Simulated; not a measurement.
# Ni2P2Pr, PBE: a self-consistent calculation at fixed positions

Program: an electronic-structure code (development build), plane waves with its own PAW datasets. The cell is strained, with displaced atoms. It was generated, and needn't be a real material.

## Input

Lengths are in Å, energies in eV and positions fractional. Keys for the starting density, mixing and convergence are left out.

```yaml
crystal:
  lattice:
    - [0.011858, 3.911286, 0.009384]
    - [3.931699, 0.011858, 0.003809]
    - [1.967204, 1.950301, -4.702282]
  atoms:
    - { symbol: Ni, position: [0.694295, 0.276905, 0.513086] }
    - { symbol: Ni, position: [0.220581, 0.787486, 0.508987] }
    - { symbol: P, position: [0.457009, 0.362931, 0.262051] }
    - { symbol: P, position: [0.582627, 0.572675, 0.807641] }
    - { symbol: Pr, position: [0.92044, 0.90778, 0.001015] }
kpoints:
  mp_grid: { grid: [5, 5, 4], shift: [0.5, 0.5, 0.5] }
magnetization:
  spin_polarized: false
scf:
  occupations: { method: fermi_dirac }
  lower_state_search: "off"
hamiltonian:
  pseudopotentials: { kind: paw }
  xc: pbe
basis:
  ecutwfc: 420
```

## Result

- Free energy: -20127.3189 eV per cell, -4025.4638 eV per atom (its zero depends on the PAW datasets)
- Energy extrapolated to zero smearing: -20127.1560 eV per cell
- Valence electrons: 59
- k-points at the start of the run: 50
- Spin: not polarised

Electrons near each atom are the smooth valence density's integral over a sphere (radii in Å: Ni 1.38, P 1.39, Pr 1.40). The spheres may overlap, only waves up to 11 Å⁻¹ are summed, and the values aren't ionic charges.

| Atom | Electrons |
|---|---|
| Ni 1 | 18.39 |
| Ni 2 | 17.99 |
| P 3 | 6.01 |
| P 4 | 5.14 |
| Pr 5 | 10.77 |

Long-wave Fourier components of the smooth valence density, as its integral over the cell times exp(-iG·r), in electrons:

| h k l | d, Å | Re | Im |
|---|---|---|---|
| 0 0 1 | 4.709 | -21.9 | 1.91 |
| 0 1 0 | 3.631 | 3.03 | 2.98 |
| 0 1 1 | 3.626 | 1.77 | 4.17 |
| 1 0 0 | 3.618 | -0.73 | 3.43 |
| 1 0 1 | 3.606 | 5.90 | 4.70 |
| 1 1 1 | 2.781 | -21.1 | 4.04 |
| 1 -1 0 | 2.764 | -15.7 | -13.3 |
| 0 1 -1 | 2.455 | 3.06 | 2.76 |
| 1 0 -1 | 2.454 | 6.08 | 2.73 |
| 0 1 2 | 2.451 | 4.65 | 1.76 |
| 1 0 2 | 2.442 | 3.32 | 0.80 |
| 1 1 0 | 2.400 | 26.5 | 4.85 |
| 1 1 2 | 2.390 | 25.1 | 1.67 |
| 1 -1 -1 | 2.386 | 24.9 | 12.0 |

This state isn't known to be the ground state.
